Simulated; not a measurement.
# Mn12Sc, PBE: a self-consistent calculation at fixed positions

Program: an electronic-structure code (development build), plane waves with its own PAW datasets. The cell is a known structure type with other elements put in, then strained and with its atoms displaced. It was generated, and needn't be a real material.

## Input

Lengths are in Å, energies in eV and positions fractional. Keys for the starting density, mixing and convergence are left out.

```yaml
crystal:
  lattice:
    - [0.043726, 0.103993, 4.814724]
    - [4.436734, -4.366268, 2.354157]
    - [4.234837, 4.208096, -2.276952]
  atoms:
    - { symbol: Mn, position: [0.499825, 0.806348, 0.801864] }
    - { symbol: Mn, position: [0.316979, 0.162807, 0.764686] }
    - { symbol: Mn, position: [0.451463, 0.237163, 0.262869] }
    - { symbol: Mn, position: [0.74605, 0.773134, 0.254572] }
    - { symbol: Sc, position: [0.943796, 0.991894, 0.983425] }
    - { symbol: Mn, position: [0.509642, 0.004417, 0.494406] }
    - { symbol: Mn, position: [0.463848, 0.540788, 0.992903] }
    - { symbol: Mn, position: [0.941641, 0.000384, 0.485274] }
    - { symbol: Mn, position: [0.989312, 0.47932, 0.008494] }
    - { symbol: Mn, position: [0.00114, 0.352329, 0.344629] }
    - { symbol: Mn, position: [0.385201, 0.653718, 0.335537] }
    - { symbol: Mn, position: [0.039834, 0.662417, 0.655673] }
    - { symbol: Mn, position: [0.667821, 0.355, 0.640471] }
kpoints:
  mp_grid: { grid: [4, 3, 3], shift: [0.0, 0.5, 0.5] }
magnetization:
  spin_polarized: false
scf:
  occupations: { method: fermi_dirac }
  lower_state_search: "off"
hamiltonian:
  pseudopotentials: { kind: paw }
  xc: pbe
basis:
  ecutwfc: 420
```

## Result

- Free energy: -48917.2317 eV per cell, -3762.8640 eV per atom (its zero depends on the PAW datasets)
- Energy extrapolated to zero smearing: -48916.8787 eV per cell
- Valence electrons: 191
- k-points at the start of the run: 19
- Spin: not polarised

Electrons near each atom are the smooth valence density's integral over a sphere (radii in Å: Mn 1.40, Sc 1.40). The spheres may overlap, only waves up to 11 Å⁻¹ are summed, and the values aren't ionic charges.

| Atom | Electrons |
|---|---|
| Mn 1 | 14.81 |
| Mn 2 | 14.76 |
| Mn 3 | 15.01 |
| Mn 4 | 14.98 |
| Sc 5 | 9.49 |
| Mn 6 | 15.48 |
| Mn 7 | 14.89 |
| Mn 8 | 15.23 |
| Mn 9 | 14.79 |
| Mn 10 | 14.63 |
| Mn 11 | 14.60 |
| Mn 12 | 14.56 |
| Mn 13 | 14.49 |

Long-wave Fourier components of the smooth valence density, as its integral over the cell times exp(-iG·r), in electrons:

| h k l | d, Å | Re | Im |
|---|---|---|---|
| 0 1 0 | 6.245 | -6.54 | 3.98 |
| 0 0 1 | 6.018 | -17.3 | -2.75 |
| 0 1 -1 | 4.334 | -21.5 | -1.70 |
| 0 1 1 | 4.333 | -24.4 | 14.5 |
| 1 0 0 | 4.286 | -13.5 | 2.84 |
| 1 1 0 | 4.241 | -13.4 | 2.89 |
| 1 0 -1 | 4.172 | -7.11 | -3.54 |
| 1 1 -1 | 4.131 | -7.26 | -12.5 |
| 0 2 0 | 3.123 | -0.52 | -2.61 |
| 1 -1 0 | 3.092 | 0.15 | 6.29 |
| 1 0 1 | 3.062 | 6.05 | -8.00 |
| 1 -1 -1 | 3.049 | -5.04 | 19.0 |
| 1 1 1 | 3.045 | 4.10 | -3.72 |
| 1 2 0 | 3.042 | -8.07 | 14.9 |

This state isn't known to be the ground state.
